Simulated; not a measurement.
# Ti2As2Te2, PBE: a self-consistent calculation at fixed positions

Program: an electronic-structure code (development build), plane waves with its own PAW datasets. The cell is strained, with displaced atoms. It was generated, and needn't be a real material.

## Input

Lengths are in Å, energies in eV and positions fractional. Keys for the starting density, mixing and convergence are left out.

```yaml
crystal:
  lattice:
    - [-0.029523, 5.211671, -0.14764]
    - [3.618078, -0.020096, -6.0e-06]
    - [1.794289, 2.775714, -6.486289]
  atoms:
    - { symbol: Ti, position: [0.136811, 0.599097, 0.76342] }
    - { symbol: Ti, position: [0.881527, 0.382394, 0.237342] }
    - { symbol: As, position: [0.25391, 0.002711, 0.994236] }
    - { symbol: As, position: [0.747996, 0.034192, 0.988643] }
    - { symbol: Te, position: [0.292747, 0.305204, 0.419384] }
    - { symbol: Te, position: [0.731564, 0.674848, 0.575165] }
kpoints:
  mp_grid: { grid: [4, 5, 3], shift: [0.5, 0.5, 0.0] }
magnetization:
  spin_polarized: false
scf:
  occupations: { method: fermi_dirac }
  lower_state_search: "off"
hamiltonian:
  pseudopotentials: { kind: paw }
  xc: pbe
basis:
  ecutwfc: 420
```

## Result

- Free energy: -28675.3845 eV per cell, -4779.2308 eV per atom (its zero depends on the PAW datasets)
- Energy extrapolated to zero smearing: -28675.3660 eV per cell
- Valence electrons: 86
- k-points at the start of the run: 30
- Spin: not polarised

Electrons near each atom are the smooth valence density's integral over a sphere (radii in Å: Ti 1.40, As 1.40, Te 1.40). The spheres may overlap, only waves up to 11 Å⁻¹ are summed, and the values aren't ionic charges.

| Atom | Electrons |
|---|---|
| Ti 1 | 10.97 |
| Ti 2 | 10.92 |
| As 3 | 14.20 |
| As 4 | 14.15 |
| Te 5 | 14.19 |
| Te 6 | 14.20 |

Long-wave Fourier components of the smooth valence density, as its integral over the cell times exp(-iG·r), in electrons:

| h k l | d, Å | Re | Im |
|---|---|---|---|
| 0 0 1 | 6.405 | 4.13 | 1.03 |
| 1 0 1 | 4.920 | 6.64 | -0.50 |
| 1 0 0 | 4.730 | 8.02 | -0.40 |
| 0 1 1 | 3.482 | 8.95 | -2.14 |
| 0 1 0 | 3.481 | 0.68 | -3.80 |
| 1 0 2 | 3.396 | 4.47 | -0.15 |
| 1 0 -1 | 3.214 | 2.39 | -0.63 |
| 0 0 2 | 3.202 | 16.7 | 2.70 |
| 1 -1 0 | 2.986 | 1.47 | -1.10 |
| 1 1 1 | 2.955 | 5.31 | -0.03 |
| 0 1 2 | 2.761 | 37.2 | 1.20 |
| 0 1 -1 | 2.760 | 39.7 | -2.08 |
| 1 -1 1 | 2.740 | -18.3 | 1.53 |
| 1 1 2 | 2.717 | -16.0 | -0.36 |

This state isn't known to be the ground state.
